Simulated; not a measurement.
# Se4Cu2Re2, LDA with spin-orbit coupling: a self-consistent calculation at fixed positions

Program: an electronic-structure code (development build), plane waves with its own PAW datasets. The cell is a known structure type with other elements put in, at an estimated volume. It was generated, and needn't be a real material.

## Input

Lengths are in Å, energies in eV and positions fractional. Keys for the starting density, mixing and convergence are left out.

```yaml
crystal:
  lattice:
    - [0.0, 5.620698, 0.0]
    - [5.620698, 0.0, 0.0]
    - [2.810349, 2.810349, -5.464595]
  atoms:
    - { symbol: Se, position: [0.375, 0.385, 0.75] }
    - { symbol: Se, position: [0.615, 0.125, 0.25] }
    - { symbol: Se, position: [0.875, 0.865, 0.75] }
    - { symbol: Se, position: [0.135, 0.625, 0.25] }
    - { symbol: Cu, position: [0.0, 0.0, 0.0] }
    - { symbol: Cu, position: [0.75, 0.25, 0.5] }
    - { symbol: Re, position: [0.5, 0.5, 0.0] }
    - { symbol: Re, position: [0.25, 0.75, 0.5] }
kpoints:
  mp_grid: { grid: [4, 4, 4], shift: [0.0, 0.0, 0.5] }
magnetization:
  noncollinear: true
  spin_orbit: true
scf:
  occupations: { method: fermi_dirac, width: 0.0554 }
hamiltonian:
  pseudopotentials: { kind: paw_fr }
  xc: lda
basis:
  ecutwfc: 420
```

## Result

- Free energy: -55909.9856 eV per cell, -6988.7482 eV per atom (its zero depends on the PAW datasets)
- Energy extrapolated to zero smearing: -55909.9594 eV per cell
- Valence electrons: 132
- k-points at the start of the run: 11
- Spin: spinor wavefunctions, with every site's spin moment under 0.01 μB

Electrons near each atom are the smooth valence density's integral over a sphere (radii in Å: Se 1.40, Cu 1.40, Re 1.40). The spheres may overlap, only waves up to 11 Å⁻¹ are summed, and the values aren't ionic charges.

| Atom | Electrons |
|---|---|
| Se 1 | 15.32 |
| Se 2 | 15.32 |
| Se 3 | 15.32 |
| Se 4 | 15.32 |
| Cu 5 | 18.49 |
| Cu 6 | 18.49 |
| Re 7 | 13.78 |
| Re 8 | 13.78 |

Long-wave Fourier components of the smooth valence density, as its integral over the cell times exp(-iG·r), in electrons:

| h k l | d, Å | Re | Im |
|---|---|---|---|
| 0 1 0 | 4.998 | 3.98 | -3.98 |
| 0 1 1 | 4.998 | 3.98 | 3.98 |
| 1 0 0 | 4.998 | 3.98 | 3.98 |
| 1 0 1 | 4.998 | 3.98 | -3.98 |
| 1 1 0 | 3.214 | 47.6 | 45.2 |
| 1 1 2 | 3.214 | 47.6 | -45.2 |
| 1 -1 1 | 3.214 | 47.6 | 45.2 |
| 1 -1 -1 | 3.214 | 47.6 | -45.2 |
| 0 1 2 | 3.057 | 7.26 | -7.26 |
| 0 1 -1 | 3.057 | 7.26 | 7.26 |
| 1 0 2 | 3.057 | 7.26 | 7.26 |
| 1 0 -1 | 3.057 | 7.26 | -7.26 |
| 0 2 1 | 2.810 | 2.20 | 0.00 |
| 2 0 1 | 2.810 | 2.20 | 0.00 |

This state isn't known to be the ground state.
